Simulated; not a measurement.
# Sb2Br8K6, r2SCAN: a self-consistent calculation at fixed positions

Program: an electronic-structure code (development build), plane waves with its own PAW datasets. The cell is a known structure type with other elements put in, at an estimated volume. It was generated, and needn't be a real material.

## Input

Lengths are in Å, energies in eV and positions fractional. Keys for the starting density, mixing and convergence are left out.

```yaml
crystal:
  lattice:
    - [6.804909, 0.0, 0.0]
    - [0.0, 7.739526, 0.0]
    - [-2.111845, 0.0, 5.99891]
  atoms:
    - { symbol: Sb, position: [0.5, 0.86977, 0.25] }
    - { symbol: Sb, position: [0.5, 0.13023, 0.75] }
    - { symbol: Br, position: [0.2733, 0.3322, 0.5407] }
    - { symbol: Br, position: [0.7267, 0.3322, 0.9593] }
    - { symbol: Br, position: [0.7267, 0.6678, 0.4593] }
    - { symbol: Br, position: [0.2733, 0.6678, 0.0407] }
    - { symbol: Br, position: [0.3045, 0.0986, 0.0005] }
    - { symbol: Br, position: [0.6955, 0.0986, 0.4995] }
    - { symbol: Br, position: [0.6955, 0.9014, 0.9995] }
    - { symbol: Br, position: [0.3045, 0.9014, 0.5005] }
    - { symbol: K, position: [0.5, 0.3832, 0.25] }
    - { symbol: K, position: [0.5, 0.6168, 0.75] }
    - { symbol: K, position: [0.0, 0.1253, 0.25] }
    - { symbol: K, position: [0.0, 0.8747, 0.75] }
    - { symbol: K, position: [0.0, 0.6099, 0.25] }
    - { symbol: K, position: [0.0, 0.3901, 0.75] }
kpoints:
  mp_grid: { grid: [3, 3, 3], shift: [0.0, 0.5, 0.5] }
magnetization:
  spin_polarized: false
scf:
  occupations: { method: fermi_dirac }
  lower_state_search: "off"
hamiltonian:
  pseudopotentials: { kind: paw }
  xc: r2scan
basis:
  ecutwfc: 500
```

## Result

- Free energy: -44583.4246 eV per cell, -2786.4640 eV per atom (its zero depends on the PAW datasets)
- Energy extrapolated to zero smearing: -44583.2931 eV per cell
- Valence electrons: 140
- k-points at the start of the run: 10
- Spin: not polarised

Electrons near each atom are the smooth valence density's integral over a sphere (radii in Å: Sb 1.40, Br 1.40, K 1.40). The spheres may overlap, only waves up to 11 Å⁻¹ are summed, and the values aren't ionic charges.

| Atom | Electrons |
|---|---|
| Sb 1 | 14.04 |
| Sb 2 | 14.04 |
| Br 3 | 6.59 |
| Br 4 | 6.59 |
| Br 5 | 6.59 |
| Br 6 | 6.59 |
| Br 7 | 6.60 |
| Br 8 | 6.60 |
| Br 9 | 6.60 |
| Br 10 | 6.60 |
| K 11 | 8.17 |
| K 12 | 8.17 |
| K 13 | 8.17 |
| K 14 | 8.17 |
| K 15 | 8.11 |
| K 16 | 8.11 |

Long-wave Fourier components of the smooth valence density, as its integral over the cell times exp(-iG·r), in electrons:

| h k l | d, Å | Re | Im |
|---|---|---|---|
| 0 1 0 | 7.739 | 13.4 | 0.00 |
| 1 0 0 | 6.419 | -21.7 | 0.00 |
| 1 1 0 | 4.941 | -10.9 | 0.00 |
| 1 -1 0 | 4.941 | -10.9 | 0.00 |
| 0 1 1 | 4.741 | 11.1 | 0.00 |
| 0 1 -1 | 4.741 | -11.1 | 0.00 |
| 1 1 -1 | 4.406 | 14.6 | 0.00 |
| 1 -1 -1 | 4.406 | -14.6 | 0.00 |
| 0 2 0 | 3.870 | -0.88 | 0.00 |
| 1 1 1 | 3.410 | -3.88 | 0.00 |
| 1 -1 1 | 3.410 | 3.88 | 0.00 |
| 1 2 0 | 3.314 | 1.67 | 0.00 |
| 1 -2 0 | 3.314 | 1.67 | 0.00 |
| 0 2 1 | 3.252 | 5.24 | 0.00 |

This state isn't known to be the ground state.
